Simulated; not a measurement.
# LiMn2O3, a composed functional: a self-consistent calculation at fixed positions

Program: an electronic-structure code (development build), plane waves with its own PAW datasets. The cell is a known structure type with other elements put in, then strained and with its atoms displaced. It was generated, and needn't be a real material.

## Input

Lengths are in Å, energies in eV and positions fractional. Keys for the starting density, mixing and convergence are left out.

```yaml
crystal:
  lattice:
    - [-0.002654, 0.055503, 3.22768]
    - [0.077532, -3.850604, -0.068519]
    - [4.860607, 1.800595, -1.583678]
  atoms:
    - { symbol: Li, position: [0.485159, 0.012294, 0.005468] }
    - { symbol: Mn, position: [0.157137, 0.675552, 0.375955] }
    - { symbol: Mn, position: [0.798608, 0.277067, 0.615858] }
    - { symbol: O, position: [0.198837, 0.190807, 0.403471] }
    - { symbol: O, position: [0.755009, 0.807472, 0.580209] }
    - { symbol: O, position: [0.992368, 0.482409, 0.008245] }
kpoints:
  mp_grid: { grid: [6, 5, 4], shift: [0.5, 0.0, 0.0] }
magnetization:
  spin_polarized: false
scf:
  occupations: { method: cold, width: 0.0155 }
  lower_state_search: "off"
hamiltonian:
  pseudopotentials: { kind: paw }
  xc: { exchange: r2scan, correlation: pbe }
basis:
  ecutwfc: 500
```

## Result

- Free energy: -9716.6411 eV per cell, -1619.4402 eV per atom (its zero depends on the PAW datasets)
- Energy extrapolated to zero smearing: -9716.6410 eV per cell
- Valence electrons: 51
- k-points at the start of the run: 60
- Spin: not polarised

Electrons near each atom are the smooth valence density's integral over a sphere (radii in Å: Li 1.40, Mn 1.40, O 0.95). The spheres may overlap, only waves up to 11 Å⁻¹ are summed, and the values aren't ionic charges.

| Atom | Electrons |
|---|---|
| Li 1 | 2.46 |
| Mn 2 | 15.86 |
| Mn 3 | 15.77 |
| O 4 | 5.85 |
| O 5 | 5.89 |
| O 6 | 5.72 |

Long-wave Fourier components of the smooth valence density, as its integral over the cell times exp(-iG·r), in electrons:

| h k l | d, Å | Re | Im |
|---|---|---|---|
| 0 0 1 | 4.895 | -20.0 | -1.33 |
| 0 1 0 | 3.630 | -6.55 | -1.79 |
| 0 1 -1 | 3.533 | -10.5 | -2.12 |
| 1 0 -1 | 3.065 | 12.5 | 1.26 |
| 1 0 0 | 3.064 | 13.3 | 1.54 |
| 0 1 1 | 2.539 | 7.45 | 2.06 |
| 1 -1 0 | 2.515 | -16.2 | 1.24 |
| 0 0 2 | 2.448 | 10.1 | -0.10 |
| 0 1 -2 | 2.441 | 9.39 | 1.30 |
| 1 1 -1 | 2.430 | -15.1 | -4.78 |
| 1 0 -2 | 2.295 | -18.8 | -1.27 |
| 1 0 1 | 2.294 | -18.5 | -3.67 |
| 1 -1 -1 | 2.262 | 3.54 | -1.25 |
| 1 -1 1 | 2.214 | -0.69 | -0.88 |

This state isn't known to be the ground state.
